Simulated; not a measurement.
# B2Yb2Rh6, PBE: a self-consistent calculation at fixed positions

Program: an electronic-structure code (development build), plane waves with its own PAW datasets. The cell is strained, with displaced atoms. It was generated, and needn't be a real material.

## Input

Lengths are in Å, energies in eV and positions fractional. Keys for the starting density, mixing and convergence are left out.

```yaml
crystal:
  lattice:
    - [8.345511, 0.028141, 0.065284]
    - [0.014071, 4.082941, -0.11022]
    - [0.032642, -0.11022, 4.131647]
  atoms:
    - { symbol: B, position: [0.227836, 0.447944, 0.527961] }
    - { symbol: B, position: [0.760706, 0.487055, 0.506361] }
    - { symbol: Yb, position: [0.993987, 0.036392, 0.965085] }
    - { symbol: Yb, position: [0.478962, 0.002207, 0.038053] }
    - { symbol: Rh, position: [0.988469, 0.483428, 0.527524] }
    - { symbol: Rh, position: [0.48787, 0.552005, 0.510567] }
    - { symbol: Rh, position: [0.269249, 0.00758, 0.486567] }
    - { symbol: Rh, position: [0.763589, 0.049887, 0.489968] }
    - { symbol: Rh, position: [0.256149, 0.507673, 0.979578] }
    - { symbol: Rh, position: [0.749902, 0.497346, 0.964403] }
kpoints:
  mp_grid: { grid: [2, 5, 4], shift: [0.5, 0.5, 0.5] }
magnetization:
  spin_polarized: false
scf:
  occupations: { method: fermi_dirac }
  lower_state_search: "off"
hamiltonian:
  pseudopotentials: { kind: paw }
  xc: pbe
basis:
  ecutwfc: 420
```

## Result

- Free energy: -66321.6838 eV per cell, -6632.1684 eV per atom (its zero depends on the PAW datasets)
- Energy extrapolated to zero smearing: -66321.3692 eV per cell
- Valence electrons: 156
- k-points at the start of the run: 20
- Spin: not polarised

Electrons near each atom are the smooth valence density's integral over a sphere (radii in Å: B 1.15, Yb 1.40, Rh 1.40). The spheres may overlap, only waves up to 11 Å⁻¹ are summed, and the values aren't ionic charges.

| Atom | Electrons |
|---|---|
| B 1 | 3.86 |
| B 2 | 4.09 |
| Yb 3 | 22.28 |
| Yb 4 | 22.34 |
| Rh 5 | 16.80 |
| Rh 6 | 16.43 |
| Rh 7 | 16.75 |
| Rh 8 | 16.74 |
| Rh 9 | 16.63 |
| Rh 10 | 16.61 |

Long-wave Fourier components of the smooth valence density, as the integral over the cell of the density times exp(-iG·r), in electrons:

| h k l | d, Å | Re | Im |
|---|---|---|---|
| 1 0 0 | 8.345 | -0.46 | -2.09 |
| 2 0 0 | 4.172 | 7.79 | 16.6 |
| 0 0 1 | 4.127 | 6.99 | 5.94 |
| 0 1 0 | 4.079 | 7.85 | -6.89 |
| 1 0 1 | 3.723 | -2.07 | 7.76 |
| 1 0 -1 | 3.676 | 1.96 | -11.6 |
| 1 1 0 | 3.675 | 2.84 | -12.0 |
| 1 -1 0 | 3.654 | -5.41 | 7.09 |
| 0 1 -1 | 2.982 | 12.3 | 7.15 |
| 2 0 1 | 2.958 | 13.4 | -1.35 |
| 2 1 0 | 2.927 | 15.1 | 8.34 |
| 2 0 -1 | 2.911 | 12.0 | -0.87 |
| 2 -1 0 | 2.906 | 14.0 | 3.61 |
| 0 1 1 | 2.826 | 13.1 | -9.51 |

This state isn't known to be the ground state.
